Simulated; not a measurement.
# Te2Mo, a composed functional: a self-consistent calculation at fixed positions

Program: an electronic-structure code (development build), plane waves with its own PAW datasets. The cell is a known structure type with other elements put in, at an estimated volume. It was generated, and needn't be a real material.

## Input

Lengths are in Å, energies in eV and positions fractional. Keys for the starting density, mixing and convergence are left out.

```yaml
crystal:
  lattice:
    - [3.571557, 0.0, 0.0]
    - [-1.785779, 3.093064, 0.0]
    - [-1.785779, 1.031021, 7.012924]
  atoms:
    - { symbol: Te, position: [0.7497, 0.2503, 0.249] }
    - { symbol: Mo, position: [0.3333, 0.6667, 0.0] }
    - { symbol: Te, position: [0.5833, 0.4167, 0.75] }
kpoints:
  mp_grid: { grid: [6, 6, 3], shift: [0.0, 0.0, 0.5] }
magnetization:
  spin_polarized: false
scf:
  occupations: { method: fermi_dirac }
  lower_state_search: "off"
hamiltonian:
  pseudopotentials: { kind: paw }
  xc: { exchange: { b88: 0.1, rpw86: 0.9 }, correlation: pbesol }
basis:
  ecutwfc: 420
```

## Result

- Free energy: -19079.3863 eV per cell, -6359.7954 eV per atom (its zero depends on the PAW datasets)
- Energy extrapolated to zero smearing: -19079.3846 eV per cell
- Valence electrons: 46
- k-points at the start of the run: 34
- Spin: not polarised

Electrons near each atom are the smooth valence density's integral over a sphere (radii in Å: Te 1.40, Mo 1.40). The spheres may overlap, only waves up to 11 Å⁻¹ are summed, and the values aren't ionic charges.

| Atom | Electrons |
|---|---|
| Te 1 | 14.25 |
| Mo 2 | 12.73 |
| Te 3 | 14.25 |

Long-wave Fourier components of the smooth valence density, as its integral over the cell times exp(-iG·r), in electrons:

| h k l | d, Å | Re | Im |
|---|---|---|---|
| 0 0 1 | 7.013 | 12.5 | 0.00 |
| 0 0 2 | 3.506 | -12.3 | -0.13 |
| 0 1 0 | 3.060 | -12.3 | -7.52 |
| 1 0 0 | 3.060 | -12.3 | 7.52 |
| 1 -1 -1 | 3.060 | -12.3 | -7.52 |
| 0 1 1 | 2.967 | -8.48 | -1.47 |
| 1 0 -1 | 2.967 | -8.48 | 1.47 |
| 1 -1 0 | 2.967 | -8.48 | -1.47 |
| 0 1 -1 | 2.666 | 0.88 | 13.1 |
| 1 0 1 | 2.666 | 0.88 | -13.1 |
| 1 -1 -2 | 2.666 | 0.88 | 13.1 |
| 0 1 2 | 2.492 | 3.66 | 17.1 |
| 1 0 -2 | 2.492 | 3.66 | -17.1 |
| 1 -1 1 | 2.492 | 3.66 | 17.1 |

This state isn't known to be the ground state.
